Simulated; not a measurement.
# Pt3Pb, PBE: a self-consistent calculation at fixed positions

Program: an electronic-structure code (development build), plane waves with its own PAW datasets. The cell matches entry 1538799 of the Crystallography Open Database, at 1.048 times its volume per atom.

## Input

Lengths are in Å, energies in eV and positions fractional. Keys for the starting density, mixing and convergence are left out.

```yaml
crystal:
  lattice:
    - [4.108249, 0.0, 0.0]
    - [0.0, 4.108249, 0.0]
    - [0.0, 0.0, 4.108249]
  atoms:
    - { symbol: Pt, position: [0.0, 0.5, 0.5] }
    - { symbol: Pt, position: [0.5, 0.0, 0.5] }
    - { symbol: Pt, position: [0.5, 0.5, 0.0] }
    - { symbol: Pb, position: [0.0, 0.0, 0.0] }
kpoints:
  mp_grid: { grid: [5, 5, 5], shift: [0.5, 0.5, 0.5] }
magnetization:
  spin_polarized: false
scf:
  occupations: { method: gaussian, width: 0.1572 }
  lower_state_search: "off"
hamiltonian:
  pseudopotentials: { kind: paw }
  xc: pbe
basis:
  ecutwfc: 420
```

## Result

- Free energy: -49475.7439 eV per cell, -12368.9360 eV per atom (its zero depends on the PAW datasets)
- Energy extrapolated to zero smearing: -49475.7373 eV per cell
- Valence electrons: 68
- k-points at the start of the run: 10
- Spin: not polarised

Electrons near each atom are the smooth valence density's integral over a sphere (radii in Å: Pt 1.40, Pb 1.40). The spheres may overlap, only waves up to 11 Å⁻¹ are summed, and the values aren't ionic charges.

| Atom | Electrons |
|---|---|
| Pt 1 | 16.96 |
| Pt 2 | 16.96 |
| Pt 3 | 16.96 |
| Pb 4 | 12.14 |

Long-wave Fourier components of the smooth valence density, as its integral over the cell times exp(-iG·r), in electrons:

| h k l | d, Å | Re | Im |
|---|---|---|---|
| 0 0 1 | 4.108 | -3.94 | 0.00 |
| 0 1 0 | 4.108 | -3.94 | 0.00 |
| 1 0 0 | 4.108 | -3.94 | 0.00 |
| 0 1 1 | 2.905 | -3.33 | 0.00 |
| 0 1 -1 | 2.905 | -3.33 | 0.00 |
| 1 0 1 | 2.905 | -3.33 | 0.00 |
| 1 0 -1 | 2.905 | -3.33 | 0.00 |
| 1 1 0 | 2.905 | -3.33 | 0.00 |
| 1 -1 0 | 2.905 | -3.33 | 0.00 |
| 1 1 1 | 2.372 | 30.5 | 0.00 |
| 1 1 -1 | 2.372 | 30.5 | 0.00 |
| 1 -1 1 | 2.372 | 30.5 | 0.00 |
| 1 -1 -1 | 2.372 | 30.5 | 0.00 |
| 0 0 2 | 2.054 | 24.5 | 0.00 |

This state isn't known to be the ground state.
